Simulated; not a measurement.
# EuNbO3Mn4Ir4, PBE: a self-consistent calculation at fixed positions

Program: an electronic-structure code (development build), plane waves with its own PAW datasets. The cell is a stack of two films. It was generated, and needn't be a real material.

## Input

Lengths are in Å, energies in eV and positions fractional. Keys for the starting density, mixing and convergence are left out.

```yaml
crystal:
  lattice:
    - [4.018923, 0.067663, 0.019541]
    - [-0.067663, -4.178344, -0.094101]
    - [0.059561, 0.286818, 12.055798]
  atoms:
    - { symbol: Eu, position: [0.823968, 0.013768, 0.08778] }
    - { symbol: Nb, position: [0.298961, 0.553201, 0.259318] }
    - { symbol: O, position: [0.320671, 0.547018, 0.082805] }
    - { symbol: O, position: [0.272613, 0.06632, 0.275203] }
    - { symbol: O, position: [0.859876, 0.532075, 0.254327] }
    - { symbol: Mn, position: [0.114058, 0.096484, 0.593637] }
    - { symbol: Mn, position: [0.139771, 0.135615, 0.894769] }
    - { symbol: Mn, position: [0.582967, 0.576813, 0.594451] }
    - { symbol: Mn, position: [0.605844, 0.657881, 0.883893] }
    - { symbol: Ir, position: [0.580685, 0.093077, 0.463344] }
    - { symbol: Ir, position: [0.650385, 0.116522, 0.749378] }
    - { symbol: Ir, position: [0.086339, 0.628151, 0.455672] }
    - { symbol: Ir, position: [0.120974, 0.642197, 0.740494] }
kpoints:
  mp_grid: { grid: [5, 4, 2], shift: [0.0, 0.5, 0.0] }
magnetization:
  spin_polarized: false
scf:
  occupations: { method: fermi_dirac }
  lower_state_search: "off"
hamiltonian:
  pseudopotentials: { kind: paw }
  xc: pbe
basis:
  ecutwfc: 420
```

## Result

- Free energy: -78348.3649 eV per cell, -6026.7973 eV per atom (its zero depends on the PAW datasets)
- Energy extrapolated to zero smearing: -78347.7028 eV per cell
- Valence electrons: 176
- k-points at the start of the run: 20
- Spin: not polarised

Electrons near each atom are the smooth valence density's integral over a sphere (radii in Å: Eu 1.40, Nb 1.40, O 0.95, Mn 1.40, Ir 1.40). The spheres may overlap, only waves up to 11 Å⁻¹ are summed, and the values aren't ionic charges.

| Atom | Electrons |
|---|---|
| Eu 1 | 14.71 |
| Nb 2 | 11.99 |
| O 3 | 5.52 |
| O 4 | 5.63 |
| O 5 | 5.80 |
| Mn 6 | 14.71 |
| Mn 7 | 14.33 |
| Mn 8 | 14.65 |
| Mn 9 | 14.36 |
| Ir 10 | 15.83 |
| Ir 11 | 15.88 |
| Ir 12 | 15.96 |
| Ir 13 | 15.88 |

Long-wave Fourier components of the smooth valence density, as its integral over the cell times exp(-iG·r), in electrons:

| h k l | d, Å | Re | Im |
|---|---|---|---|
| 0 0 1 | 12.046 | -17.5 | 24.0 |
| 0 0 2 | 6.023 | -0.72 | -0.19 |
| 0 1 0 | 4.173 | 2.38 | 5.65 |
| 1 0 0 | 4.017 | 1.55 | -6.04 |
| 0 0 3 | 4.015 | -19.2 | 3.81 |
| 0 1 -1 | 4.001 | 5.32 | -6.74 |
| 0 1 1 | 3.888 | 7.30 | 5.73 |
| 1 0 1 | 3.821 | -3.33 | 3.84 |
| 1 0 -1 | 3.801 | 8.71 | 9.43 |
| 0 1 -2 | 3.507 | 14.0 | 0.06 |
| 0 1 2 | 3.359 | 9.25 | -5.16 |
| 1 0 2 | 3.356 | 5.72 | 3.04 |
| 1 0 -2 | 3.329 | -7.18 | 9.92 |
| 0 0 4 | 3.011 | 2.63 | -4.46 |

This state isn't known to be the ground state.
